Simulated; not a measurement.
# Cl2B6Pr4, r2SCAN: a self-consistent calculation at fixed positions

Program: an electronic-structure code (development build), plane waves with its own PAW datasets. The cell is strained, with displaced atoms. It was generated, and needn't be a real material.

## Input

Lengths are in Å, energies in eV and positions fractional. Keys for the starting density, mixing and convergence are left out.

```yaml
crystal:
  lattice:
    - [3.9131, -0.00816, -0.02274]
    - [-1.963617, 3.42494, -0.000677]
    - [-0.08995, -0.055024, 15.364786]
  atoms:
    - { symbol: Cl, position: [0.061632, 0.058963, 0.495111] }
    - { symbol: Cl, position: [0.992143, 0.026505, 0.983335] }
    - { symbol: B, position: [0.685652, 0.820194, 0.25227] }
    - { symbol: B, position: [0.904799, 0.719023, 0.742711] }
    - { symbol: B, position: [0.174851, 0.860188, 0.238197] }
    - { symbol: B, position: [0.369326, 0.175363, 0.748546] }
    - { symbol: B, position: [0.181996, 0.302176, 0.229349] }
    - { symbol: B, position: [0.807844, 0.152936, 0.748428] }
    - { symbol: Pr, position: [0.745832, 0.318634, 0.383753] }
    - { symbol: Pr, position: [0.294662, 0.608923, 0.874432] }
    - { symbol: Pr, position: [0.689422, 0.381946, 0.127547] }
    - { symbol: Pr, position: [0.332488, 0.723776, 0.649858] }
kpoints:
  mp_grid: { grid: [5, 5, 2], shift: [0.0, 0.0, 0.0] }
magnetization:
  spin_polarized: false
scf:
  occupations: { method: fermi_dirac }
  lower_state_search: standard
hamiltonian:
  pseudopotentials: { kind: paw }
  xc: r2scan
basis:
  ecutwfc: 500
```

## Result

- Free energy: -30901.5988 eV per cell, -2575.1332 eV per atom (its zero depends on the PAW datasets)
- Energy extrapolated to zero smearing: -30901.0243 eV per cell
- Valence electrons: 84
- k-points at the start of the run: 26
- Spin: not polarised

Electrons near each atom are the smooth valence density's integral over a sphere (radii in Å: Cl 1.28, B 1.15, Pr 1.40). The spheres may overlap, only waves up to 11 Å⁻¹ are summed, and the values aren't ionic charges.

| Atom | Electrons |
|---|---|
| Cl 1 | 6.33 |
| Cl 2 | 6.35 |
| B 3 | 2.80 |
| B 4 | 3.06 |
| B 5 | 2.91 |
| B 6 | 3.08 |
| B 7 | 2.92 |
| B 8 | 3.03 |
| Pr 9 | 10.47 |
| Pr 10 | 10.55 |
| Pr 11 | 10.62 |
| Pr 12 | 10.88 |

Long-wave Fourier components of the smooth valence density, as its integral over the cell times exp(-iG·r), in electrons:

| h k l | d, Å | Re | Im |
|---|---|---|---|
| 0 0 1 | 15.364 | 1.17 | 2.21 |
| 0 0 2 | 7.682 | -6.56 | 0.77 |
| 0 0 3 | 5.121 | -0.39 | -3.62 |
| 0 0 4 | 3.841 | -8.84 | 11.1 |
| 0 1 0 | 3.421 | -3.40 | -1.92 |
| 1 -1 0 | 3.403 | -6.00 | 1.11 |
| 1 0 0 | 3.390 | 1.69 | -0.94 |
| 0 1 -1 | 3.344 | 8.71 | -0.34 |
| 0 1 1 | 3.334 | -16.8 | 2.32 |
| 1 -1 -1 | 3.327 | 15.1 | 2.16 |
| 1 0 -1 | 3.320 | -15.4 | 1.21 |
| 1 -1 1 | 3.318 | -7.47 | -0.79 |
| 1 0 1 | 3.301 | 14.2 | -2.07 |
| 0 1 -2 | 3.133 | 1.61 | -3.52 |

This state isn't known to be the ground state.
